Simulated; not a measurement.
# SrBr, Hartree-Fock: a self-consistent calculation at fixed positions

Program: an electronic-structure code (development build), plane waves with its own PAW datasets. The cell is a known structure type with other elements put in, at an estimated volume. It was generated, and needn't be a real material.

## Input

Lengths are in Å, energies in eV and positions fractional. Keys for the starting density, mixing and convergence are left out.

```yaml
crystal:
  lattice:
    - [0.0, 2.966569, 2.966569]
    - [2.966569, 0.0, 2.966569]
    - [2.966569, 2.966569, 0.0]
  atoms:
    - { symbol: Sr, position: [0.0, 0.0, 0.0] }
    - { symbol: Br, position: [0.5, 0.5, 0.5] }
kpoints:
  mp_grid: { grid: [3, 3, 3], shift: [0, 0, 0] }
magnetization:
  spin_polarized: false
scf:
  occupations: { method: fermi_dirac }
hamiltonian:
  pseudopotentials: { kind: paw }
  xc: hf
basis:
  ecutwfc: 420
```

## Result

The hybrid ran on the mesh above. Its free energy and density were then corrected to a 5×5×5 mesh, by adding the change that a PBE run showed between the two meshes.

- Free energy: -6247.6946 eV per cell, -3123.8473 eV per atom (its zero depends on the PAW datasets)
- Valence electrons: 17
- k-points at the start of the run: 4
- Spin: not polarised

Electrons near each atom are the smooth valence density's integral over a sphere (radii in Å: Sr 1.40, Br 1.40). The spheres may overlap, only waves up to 11 Å⁻¹ are summed, and the values aren't ionic charges.

| Atom | Electrons |
|---|---|
| Sr 1 | 8.13 |
| Br 2 | 6.34 |

Long-wave Fourier components of the smooth valence density, as its integral over the cell times exp(-iG·r), in electrons:

| h k l | d, Å | Re | Im |
|---|---|---|---|
| 1 1 1 | 3.425 | 1.76 | 0.00 |
| 0 0 1 | 3.425 | 1.76 | 0.00 |
| 0 1 0 | 3.425 | 1.76 | 0.00 |
| 1 0 0 | 3.425 | 1.76 | 0.00 |
| 0 1 1 | 2.967 | 7.32 | 0.00 |
| 1 0 1 | 2.967 | 7.32 | 0.00 |
| 1 1 0 | 2.967 | 7.32 | 0.00 |
| 1 1 2 | 2.098 | 3.56 | 0.00 |
| 1 -1 0 | 2.098 | 3.56 | 0.00 |
| 0 1 -1 | 2.098 | 3.56 | 0.00 |
| 1 0 -1 | 2.098 | 3.56 | 0.00 |
| 1 2 1 | 2.098 | 3.56 | 0.00 |
| 2 1 1 | 2.098 | 3.56 | 0.00 |
| 0 2 1 | 1.789 | 1.40 | 0.00 |

A later search on this cell and these settings reached a state 150 meV per atom lower, so the state above isn't the ground state.
